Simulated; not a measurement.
# Pt2As2, r2SCAN: a self-consistent calculation at fixed positions

Program: an electronic-structure code (development build), plane waves with its own PAW datasets. The cell is a known structure type with other elements put in, then strained and with its atoms displaced. It was generated, and needn't be a real material.

## Input

Lengths are in Å, energies in eV and positions fractional. Keys for the starting density, mixing and convergence are left out.

```yaml
crystal:
  lattice:
    - [1.977121, 3.380183, -0.015577]
    - [-1.942432, 3.360155, 0.005024]
    - [-0.027296, -0.008072, 5.210111]
  atoms:
    - { symbol: Pt, position: [0.945509, 0.037734, 0.959072] }
    - { symbol: Pt, position: [0.007455, 0.016908, 0.468967] }
    - { symbol: As, position: [0.361656, 0.316102, 0.236889] }
    - { symbol: As, position: [0.652535, 0.659351, 0.72894] }
kpoints:
  mp_grid: { grid: [5, 5, 4], shift: [0.0, 0.0, 0.0] }
magnetization:
  spin_polarized: false
scf:
  occupations: { method: fermi_dirac, width: 0.0221 }
  lower_state_search: "off"
hamiltonian:
  pseudopotentials: { kind: paw }
  xc: r2scan
basis:
  ecutwfc: 500
```

## Result

- Free energy: -34803.4069 eV per cell, -8700.8517 eV per atom (its zero depends on the PAW datasets)
- Energy extrapolated to zero smearing: -34803.4036 eV per cell
- Valence electrons: 66
- k-points at the start of the run: 51
- Spin: not polarised

Electrons near each atom are the smooth valence density's integral over a sphere (radii in Å: Pt 1.40, As 1.40). The spheres may overlap, only waves up to 11 Å⁻¹ are summed, and the values aren't ionic charges.

| Atom | Electrons |
|---|---|
| Pt 1 | 17.29 |
| Pt 2 | 17.31 |
| As 3 | 14.23 |
| As 4 | 14.27 |

Long-wave Fourier components of the smooth valence density, as its integral over the cell times exp(-iG·r), in electrons:

| h k l | d, Å | Re | Im |
|---|---|---|---|
| 0 0 1 | 5.210 | -0.84 | 0.84 |
| 1 0 0 | 3.403 | 10.3 | 4.09 |
| 0 1 0 | 3.373 | 13.4 | -4.90 |
| 1 1 0 | 3.370 | 15.0 | -0.85 |
| 1 0 -1 | 2.863 | 15.7 | 1.04 |
| 0 1 1 | 2.841 | -16.4 | -3.77 |
| 1 0 1 | 2.836 | -16.6 | 3.36 |
| 1 1 -1 | 2.834 | -16.8 | 3.27 |
| 1 1 1 | 2.826 | 16.9 | 5.70 |
| 0 1 -1 | 2.822 | 16.3 | -2.38 |
| 0 0 2 | 2.605 | -0.72 | 4.40 |
| 1 0 -2 | 2.079 | 21.1 | -6.20 |
| 0 1 2 | 2.069 | 20.3 | 5.91 |
| 1 1 -2 | 2.064 | 18.5 | -7.39 |

This state isn't known to be the ground state.
